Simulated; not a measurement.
# Co3Cr3As3, PBE with spin-orbit coupling: a self-consistent calculation at fixed positions

Program: an electronic-structure code (development build), plane waves with its own PAW datasets. The cell is a known structure type with other elements put in, then strained and with its atoms displaced. It was generated, and needn't be a real material.

## Input

Lengths are in Å, energies in eV and positions fractional. Keys for the starting density, mixing and convergence are left out.

```yaml
crystal:
  lattice:
    - [6.18646, 0.001725, 0.003549]
    - [-3.091736, 5.356452, -0.002244]
    - [0.002067, -0.000315, 3.600467]
  atoms:
    - { symbol: Co, position: [0.221607, 0.00613, 0.018807] }
    - { symbol: Co, position: [0.780343, 0.756417, 0.012131] }
    - { symbol: Co, position: [0.949147, 0.267909, 0.955876] }
    - { symbol: Cr, position: [0.611983, 0.056739, 0.5228] }
    - { symbol: Cr, position: [0.441815, 0.418977, 0.50275] }
    - { symbol: Cr, position: [0.97179, 0.572373, 0.541836] }
    - { symbol: As, position: [0.970762, 0.991639, 0.534621] }
    - { symbol: As, position: [0.335478, 0.65839, 0.997366] }
    - { symbol: As, position: [0.660599, 0.3222, 0.989403] }
kpoints:
  mp_grid: { grid: [4, 4, 5], shift: [0.0, 0.0, 0.5] }
magnetization:
  noncollinear: true
  spin_orbit: true
scf:
  occupations: { method: fermi_dirac }
hamiltonian:
  pseudopotentials: { kind: paw_fr }
  xc: pbe
basis:
  ecutwfc: 420
```

## Result

- Free energy: -40079.6739 eV per cell, -4453.2971 eV per atom (its zero depends on the PAW datasets)
- Energy extrapolated to zero smearing: -40079.4152 eV per cell
- Valence electrons: 138
- k-points at the start of the run: 42
- Spin: spinor wavefunctions, with every site's spin moment under 0.01 μB

Electrons near each atom are the smooth valence density's integral over a sphere (radii in Å: Co 1.39, Cr 1.40, As 1.40). The spheres may overlap, only waves up to 11 Å⁻¹ are summed, and the values aren't ionic charges.

| Atom | Electrons |
|---|---|
| Co 1 | 16.97 |
| Co 2 | 17.28 |
| Co 3 | 17.58 |
| Cr 4 | 13.66 |
| Cr 5 | 13.34 |
| Cr 6 | 13.52 |
| As 7 | 14.77 |
| As 8 | 14.30 |
| As 9 | 15.29 |

Long-wave Fourier components of the smooth valence density, as its integral over the cell times exp(-iG·r), in electrons:

| h k l | d, Å | Re | Im |
|---|---|---|---|
| 1 0 0 | 5.359 | 10.8 | 12.7 |
| 0 1 0 | 5.357 | 4.29 | -5.48 |
| 1 -1 0 | 5.356 | 3.10 | -5.86 |
| 0 0 1 | 3.600 | 21.0 | 8.90 |
| 1 1 0 | 3.094 | 14.6 | -0.07 |
| 2 -1 0 | 3.093 | 2.62 | 1.55 |
| 1 -2 0 | 3.092 | 8.68 | -19.2 |
| 1 0 1 | 2.990 | -0.73 | 3.41 |
| 1 -1 1 | 2.990 | -6.22 | -4.46 |
| 0 1 -1 | 2.989 | -4.55 | 4.02 |
| 0 1 1 | 2.988 | 3.83 | 1.58 |
| 1 0 -1 | 2.987 | 6.70 | -8.15 |
| 1 -1 -1 | 2.987 | 0.95 | 3.76 |
| 2 0 0 | 2.679 | 3.44 | 10.8 |

A later search on this cell and these settings reached a state 117 meV per atom lower, so the state above isn't the ground state.
